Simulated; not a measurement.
# Rb2Br6Mn2, PBE: a self-consistent calculation at fixed positions

Program: an electronic-structure code (development build), plane waves with its own PAW datasets. The cell is disordered. It was generated, and needn't be a real material.

## Input

Lengths are in Å, energies in eV and positions fractional. Keys for the starting density, mixing and convergence are left out.

```yaml
crystal:
  lattice:
    - [6.362073, -0.347053, 1.817145]
    - [-0.599778, 7.944503, -0.726312]
    - [0.566856, -0.803072, 6.589409]
  atoms:
    - { symbol: Rb, position: [0.83398, 0.488479, 0.644888] }
    - { symbol: Rb, position: [0.355641, 0.828228, 0.897033] }
    - { symbol: Br, position: [0.295277, 0.389037, 0.70181] }
    - { symbol: Br, position: [0.852734, 0.981854, 0.215867] }
    - { symbol: Br, position: [0.831839, 0.119365, 0.857823] }
    - { symbol: Br, position: [0.791767, 0.622914, 0.198602] }
    - { symbol: Br, position: [0.092647, 0.291742, 0.111595] }
    - { symbol: Br, position: [0.342216, 0.574934, 0.267524] }
    - { symbol: Mn, position: [0.159289, 0.908499, 0.489737] }
    - { symbol: Mn, position: [0.44995, 0.223806, 0.241025] }
kpoints:
  mp_grid: { grid: [3, 3, 3], shift: [0.5, 0.5, 0.0] }
magnetization:
  spin_polarized: false
scf:
  occupations: { method: methfessel_paxton, width: 0.1023 }
  lower_state_search: "off"
hamiltonian:
  pseudopotentials: { kind: paw }
  xc: pbe
basis:
  ecutwfc: 420
```

## Result

- Free energy: -31026.4070 eV per cell, -3102.6407 eV per atom (its zero depends on the PAW datasets)
- Energy extrapolated to zero smearing: -31026.4037 eV per cell
- Valence electrons: 90
- k-points at the start of the run: 14
- Spin: not polarised

Electrons near each atom are the smooth valence density's integral over a sphere (radii in Å: Rb 1.40, Br 1.40, Mn 1.40). The spheres may overlap, only waves up to 11 Å⁻¹ are summed, and the values aren't ionic charges.

| Atom | Electrons |
|---|---|
| Rb 1 | 7.45 |
| Rb 2 | 7.45 |
| Br 3 | 6.04 |
| Br 4 | 5.97 |
| Br 5 | 6.03 |
| Br 6 | 6.02 |
| Br 7 | 5.98 |
| Br 8 | 6.00 |
| Mn 9 | 13.72 |
| Mn 10 | 13.71 |

Long-wave Fourier components of the smooth valence density, as its integral over the cell times exp(-iG·r), in electrons:

| h k l | d, Å | Re | Im |
|---|---|---|---|
| 0 1 0 | 7.787 | 4.32 | -6.30 |
| 1 0 0 | 6.164 | 1.44 | -13.3 |
| 0 0 1 | 6.120 | -2.85 | -14.9 |
| 1 0 1 | 5.341 | -8.30 | 16.5 |
| 0 1 -1 | 5.285 | 4.89 | -3.69 |
| 1 -1 0 | 5.029 | 3.09 | -12.7 |
| 1 -1 1 | 4.945 | -11.1 | 8.00 |
| 1 1 0 | 4.659 | 6.89 | 1.58 |
| 0 1 1 | 4.447 | -7.71 | -9.41 |
| 1 1 1 | 4.010 | 5.79 | 7.46 |
| 0 2 0 | 3.894 | 0.33 | 7.59 |
| 1 0 -1 | 3.754 | -3.47 | -0.44 |
| 0 2 -1 | 3.583 | -1.18 | -20.1 |
| 1 -2 1 | 3.542 | -9.24 | -0.25 |

This state isn't known to be the ground state.
